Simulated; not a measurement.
# O2HgCs2, a composed functional: a self-consistent calculation at fixed positions

Program: an electronic-structure code (development build), plane waves with its own PAW datasets. The cell is strained, with displaced atoms. It was generated, and needn't be a real material.

## Input

Lengths are in Å, energies in eV and positions fractional. Keys for the starting density, mixing and convergence are left out.

```yaml
crystal:
  lattice:
    - [0.002709, 4.408152, -0.032255]
    - [4.487681, 0.002709, 0.006416]
    - [2.234494, 2.259226, -7.373065]
  atoms:
    - { symbol: O, position: [0.142727, 0.14116, 0.722658] }
    - { symbol: O, position: [0.84859, 0.842234, 0.273174] }
    - { symbol: Hg, position: [0.990374, 0.014302, 0.006365] }
    - { symbol: Cs, position: [0.355458, 0.349917, 0.31151] }
    - { symbol: Cs, position: [0.633999, 0.663143, 0.686271] }
kpoints:
  mp_grid: { grid: [4, 4, 3], shift: [0.5, 0.5, 0.0] }
magnetization:
  spin_polarized: false
scf:
  occupations: { method: cold, width: 0.03 }
  lower_state_search: "off"
hamiltonian:
  pseudopotentials: { kind: paw }
  xc: { exchange: { b88: 0.17, slater: 0.83 }, correlation: pbe }
basis:
  ecutwfc: 420
```

## Result

- Free energy: -25571.2486 eV per cell, -5114.2497 eV per atom (its zero depends on the PAW datasets)
- Energy extrapolated to zero smearing: -25571.2486 eV per cell
- Valence electrons: 50
- k-points at the start of the run: 24
- Spin: not polarised

Electrons near each atom are the smooth valence density's integral over a sphere (radii in Å: O 0.95, Hg 1.40, Cs 1.40). The spheres may overlap, only waves up to 11 Å⁻¹ are summed, and the values aren't ionic charges.

| Atom | Electrons |
|---|---|
| O 1 | 5.44 |
| O 2 | 5.50 |
| Hg 3 | 18.75 |
| Cs 4 | 6.67 |
| Cs 5 | 6.66 |

Long-wave Fourier components of the smooth valence density, as the integral over the cell of the density times exp(-iG·r), in electrons:

| h k l | d, Å | Re | Im |
|---|---|---|---|
| 0 0 1 | 7.359 | 10.7 | -0.76 |
| 0 1 0 | 4.296 | 16.3 | -0.85 |
| 0 1 1 | 4.289 | 17.3 | -1.34 |
| 1 0 1 | 4.240 | 18.2 | 0.44 |
| 1 0 0 | 4.206 | 15.5 | 0.89 |
| 0 0 2 | 3.680 | -1.52 | -1.48 |
| 0 1 -1 | 3.316 | 11.9 | -1.35 |
| 0 1 2 | 3.307 | 12.5 | -3.05 |
| 1 0 2 | 3.303 | 12.6 | -0.34 |
| 1 0 -1 | 3.255 | 11.5 | 1.37 |
| 1 1 1 | 3.147 | 28.4 | -0.06 |
| 1 -1 0 | 3.143 | 28.4 | 2.19 |
| 1 -1 1 | 2.903 | 7.80 | 1.12 |
| 1 1 2 | 2.902 | 9.11 | -1.36 |

This state isn't known to be the ground state.
